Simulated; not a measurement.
# Hg8Au2Li2, PBEsol: a self-consistent calculation at fixed positions

Program: an electronic-structure code (development build), plane waves with its own PAW datasets. The cell is a known structure type with other elements put in, at an estimated volume, with no exact symmetry. It was generated, and needn't be a real material.

## Input

Lengths are in Å, energies in eV and positions fractional. Keys for the starting density, mixing and convergence are left out.

```yaml
crystal:
  lattice:
    - [10.25307903, 0.00419886, 5.36462355]
    - [0.02032382, 3.93119742, -0.0352868]
    - [-3.44037986, -0.06660835, 5.56434343]
  atoms:
    - { symbol: Hg, position: [0.124063, 0.987173, 0.301975] }
    - { symbol: Hg, position: [0.367222, 0.508106, 0.182105] }
    - { symbol: Hg, position: [0.901782, 0.996693, 0.701386] }
    - { symbol: Hg, position: [0.611212, 0.559798, 0.793149] }
    - { symbol: Au, position: [0.000847, 0.992087, 0.993824] }
    - { symbol: Au, position: [0.499301, 0.499824, 0.497233] }
    - { symbol: Hg, position: [0.149322, 0.332126, 0.823866] }
    - { symbol: Hg, position: [0.384595, 0.870993, 0.668307] }
    - { symbol: Hg, position: [0.867095, 0.670407, 0.170659] }
    - { symbol: Hg, position: [0.627796, 0.189646, 0.343385] }
    - { symbol: Li, position: [0.004247, 0.535703, 0.47708] }
    - { symbol: Li, position: [0.521651, 0.063286, 0.992351] }
kpoints:
  mp_grid: { grid: [2, 5, 3], shift: [0.0, 0.0, 0.0] }
magnetization:
  spin_polarized: false
scf:
  occupations: { method: fermi_dirac }
  lower_state_search: "off"
hamiltonian:
  pseudopotentials: { kind: paw }
  xc: pbesol
basis:
  ecutwfc: 420
```

## Result

- Free energy: -135755.1020 eV per cell, -11312.9252 eV per atom (its zero depends on the PAW datasets)
- Energy extrapolated to zero smearing: -135755.0392 eV per cell
- Valence electrons: 204
- k-points at the start of the run: 16
- Spin: not polarised

Electrons near each atom are the smooth valence density's integral over a sphere (radii in Å: Hg 1.40, Au 1.40, Li 1.40). The spheres may overlap, only waves up to 11 Å⁻¹ are summed, and the values aren't ionic charges.

| Atom | Electrons |
|---|---|
| Hg 1 | 18.70 |
| Hg 2 | 18.61 |
| Hg 3 | 18.98 |
| Hg 4 | 18.87 |
| Au 5 | 18.68 |
| Au 6 | 18.83 |
| Hg 7 | 18.58 |
| Hg 8 | 18.78 |
| Hg 9 | 18.68 |
| Hg 10 | 18.88 |
| Li 11 | 2.79 |
| Li 12 | 2.81 |

Long-wave Fourier components of the smooth valence density, as its integral over the cell times exp(-iG·r), in electrons:

| h k l | d, Å | Re | Im |
|---|---|---|---|
| 1 0 0 | 11.542 | -1.73 | -4.32 |
| 0 0 1 | 6.524 | -1.01 | 2.13 |
| 1 0 -1 | 5.862 | 34.1 | -0.16 |
| 2 0 0 | 5.771 | 39.5 | -1.01 |
| 1 0 1 | 5.513 | 35.0 | -4.62 |
| 2 0 -1 | 4.485 | -5.81 | -4.27 |
| 2 0 1 | 4.177 | -4.36 | 11.8 |
| 0 1 0 | 3.931 | 2.14 | 5.20 |
| 3 0 0 | 3.847 | -1.41 | 9.58 |
| 1 -1 0 | 3.721 | 50.8 | -2.59 |
| 1 1 0 | 3.720 | 40.6 | -0.53 |
| 3 0 -1 | 3.423 | 24.7 | 3.58 |
| 0 1 -1 | 3.398 | -0.41 | -1.90 |
| 0 1 1 | 3.337 | -3.15 | 8.27 |

This state isn't known to be the ground state.
